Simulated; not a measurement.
# Tl2Ga2Br8, a composed functional: a self-consistent calculation at fixed positions

Program: an electronic-structure code (development build), plane waves with its own PAW datasets. The cell is a known structure type with other elements put in, at an estimated volume, with no exact symmetry. It was generated, and needn't be a real material.

## Input

Lengths are in Å, energies in eV and positions fractional. Keys for the starting density, mixing and convergence are left out.

```yaml
crystal:
  lattice:
    - [6.01789147, -0.01622462, 0.00812236]
    - [-0.01622462, 5.99058241, -0.00395614]
    - [0.01530895, -0.00745697, 11.4915768]
  atoms:
    - { symbol: Tl, position: [0.010583, 0.004755, 0.500561] }
    - { symbol: Tl, position: [0.999764, 0.994617, 0.001202] }
    - { symbol: Ga, position: [0.00554, 0.493132, 0.253378] }
    - { symbol: Ga, position: [0.502415, 0.998388, 0.74687] }
    - { symbol: Br, position: [0.236516, 0.284461, 0.3753] }
    - { symbol: Br, position: [0.263936, 0.779835, 0.623416] }
    - { symbol: Br, position: [0.761668, 0.73947, 0.371822] }
    - { symbol: Br, position: [0.738542, 0.230199, 0.623651] }
    - { symbol: Br, position: [0.236188, 0.738419, 0.124701] }
    - { symbol: Br, position: [0.266176, 0.232233, 0.872876] }
    - { symbol: Br, position: [0.765094, 0.271542, 0.126283] }
    - { symbol: Br, position: [0.736941, 0.755812, 0.87121] }
kpoints:
  mp_grid: { grid: [3, 3, 2], shift: [0.0, 0.0, 0.0] }
magnetization:
  spin_polarized: false
scf:
  occupations: { method: methfessel_paxton, width: 0.0441 }
  lower_state_search: "off"
hamiltonian:
  pseudopotentials: { kind: paw }
  xc: { exchange: { b88: 0.83, rpw86: 0.17 }, correlation: pbesol }
basis:
  ecutwfc: 420
```

## Result

- Free energy: -53071.2422 eV per cell, -4422.6035 eV per atom (its zero depends on the PAW datasets)
- Energy extrapolated to zero smearing: -53071.2421 eV per cell
- Valence electrons: 108
- k-points at the start of the run: 10
- Spin: not polarised

Electrons near each atom are the smooth valence density's integral over a sphere (radii in Å: Tl 1.40, Ga 1.40, Br 1.40). The spheres may overlap, only waves up to 11 Å⁻¹ are summed, and the values aren't ionic charges.

| Atom | Electrons |
|---|---|
| Tl 1 | 11.55 |
| Tl 2 | 11.51 |
| Ga 3 | 12.02 |
| Ga 4 | 12.01 |
| Br 5 | 6.16 |
| Br 6 | 6.19 |
| Br 7 | 6.12 |
| Br 8 | 6.15 |
| Br 9 | 6.14 |
| Br 10 | 6.13 |
| Br 11 | 6.12 |
| Br 12 | 6.13 |

Long-wave Fourier components of the smooth valence density, as its integral over the cell times exp(-iG·r), in electrons:

| h k l | d, Å | Re | Im |
|---|---|---|---|
| 0 0 1 | 11.492 | -0.69 | -0.07 |
| 1 0 0 | 6.018 | 21.5 | -0.86 |
| 0 1 0 | 5.990 | 21.3 | -0.17 |
| 0 0 2 | 5.746 | -2.10 | -0.17 |
| 1 0 1 | 5.337 | -0.46 | -24.2 |
| 1 0 -1 | 5.325 | 0.50 | 25.6 |
| 0 1 -1 | 5.315 | 0.09 | -25.0 |
| 0 1 1 | 5.309 | -0.77 | 26.5 |
| 1 -1 0 | 4.257 | -2.67 | 0.29 |
| 1 1 0 | 4.234 | -2.83 | -0.89 |
| 1 0 2 | 4.161 | 18.1 | -0.32 |
| 1 0 -2 | 4.150 | 18.0 | -1.21 |
| 0 1 -2 | 4.149 | 18.1 | 2.27 |
| 0 1 2 | 4.144 | 17.9 | -1.88 |

This state isn't known to be the ground state.
